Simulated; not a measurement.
# AgNCr3, r2SCAN +U with spin-orbit coupling: a self-consistent calculation at fixed positions

Program: an electronic-structure code (development build), plane waves with its own PAW datasets. The cell is a known structure type with other elements put in, at an estimated volume. It was generated, and needn't be a real material.

## Input

Lengths are in Å, energies in eV and positions fractional. Keys for the starting density, mixing and convergence are left out.

```yaml
crystal:
  lattice:
    - [3.916388, 0.0, 0.0]
    - [0.0, 3.916388, 0.0]
    - [0.0, 0.0, 3.916388]
  atoms:
    - { symbol: Ag, position: [0.0, 0.0, 0.0] }
    - { symbol: "N", position: [0.5, 0.5, 0.5] }
    - { symbol: Cr, position: [0.0, 0.5, 0.5], spin: 3, spin_axis: [1.0, 0.0, 0.0] }
    - { symbol: Cr, position: [0.5, 0.0, 0.5], spin: 3, spin_axis: [1.0, 0.0, 0.0] }
    - { symbol: Cr, position: [0.5, 0.5, 0.0], spin: 3, spin_axis: [1.0, 0.0, 0.0] }
kpoints:
  mp_grid: { grid: [5, 5, 5], shift: [0.5, 0.5, 0.5] }
magnetization:
  noncollinear: true
  spin_orbit: true
scf:
  occupations: { method: fermi_dirac, width: 0.0122 }
hamiltonian:
  pseudopotentials: { kind: paw_fr }
  xc: r2scan
  hubbard:
    projectors: all-electron-ortho-atomic
    sites: [{ species: Cr, l: d, u_eff: 2.66 }]
basis:
  ecutwfc: 500
```

## Result

- Free energy: -18122.3307 eV per cell, -3624.4661 eV per atom (its zero depends on the PAW datasets)
- Energy extrapolated to zero smearing: -18122.3306 eV per cell
- Valence electrons: 66
- k-points at the start of the run: 125 (the crystal's symmetry wasn't imposed)
- Spin: spinor wavefunctions
- Total spin moment of the cell: about (4.0, 0.0, 0.0) μB

Electrons near each atom are the smooth valence density's integral over a sphere (radii in Å: Ag 1.40, N 1.02, Cr 1.40). The spheres may overlap, only waves up to 11 Å⁻¹ are summed, and the values aren't ionic charges. The spin moments are the program's own, under a smooth weight round each atom that overlaps its neighbours', so an atom can show some of a neighbour's spin and they needn't add up to the total.

| Atom | Electrons | Spin moment (x, y, z), μB |
|---|---|---|
| Ag 1 | 18.42 | 0.08, 0.00, 0.00 |
| N 2 | 5.36 | 0.29, 0.00, 0.00 |
| Cr 3 | 13.85 | 3.24, 0.00, 0.00 |
| Cr 4 | 13.84 | -3.03, 0.00, 0.00 |
| Cr 5 | 13.85 | 3.24, 0.00, 0.00 |

Eigenvalues of the Hubbard occupation matrices (spin and orbital together):

- Cr 3 3d: 0.07 0.07 0.07 0.10 0.25 0.58 0.94 0.94 0.96 0.97
- Cr 4 3d: 0.07 0.08 0.10 0.10 0.29 0.51 0.91 0.96 0.96 0.97
- Cr 5 3d: 0.07 0.07 0.07 0.10 0.25 0.58 0.94 0.94 0.96 0.97

Long-wave Fourier components of the smooth valence density, as its integral over the cell times exp(-iG·r), in electrons:

| h k l | d, Å | Re | Im |
|---|---|---|---|
| 0 0 1 | 3.916 | -0.12 | 0.00 |
| 0 1 0 | 3.916 | -0.12 | 0.00 |
| 1 0 0 | 3.916 | -0.12 | 0.00 |
| 0 1 1 | 2.769 | 6.18 | 0.00 |
| 0 1 -1 | 2.769 | 6.18 | 0.00 |
| 1 0 1 | 2.769 | 6.13 | 0.00 |
| 1 0 -1 | 2.769 | 6.13 | 0.00 |
| 1 1 0 | 2.769 | 6.18 | 0.00 |
| 1 -1 0 | 2.769 | 6.18 | 0.00 |
| 1 1 1 | 2.261 | 29.7 | 0.00 |
| 1 1 -1 | 2.261 | 29.7 | 0.00 |
| 1 -1 1 | 2.261 | 29.7 | 0.00 |
| 1 -1 -1 | 2.261 | 29.7 | 0.00 |
| 0 0 2 | 1.958 | 29.8 | 0.00 |

This state isn't known to be the ground state.
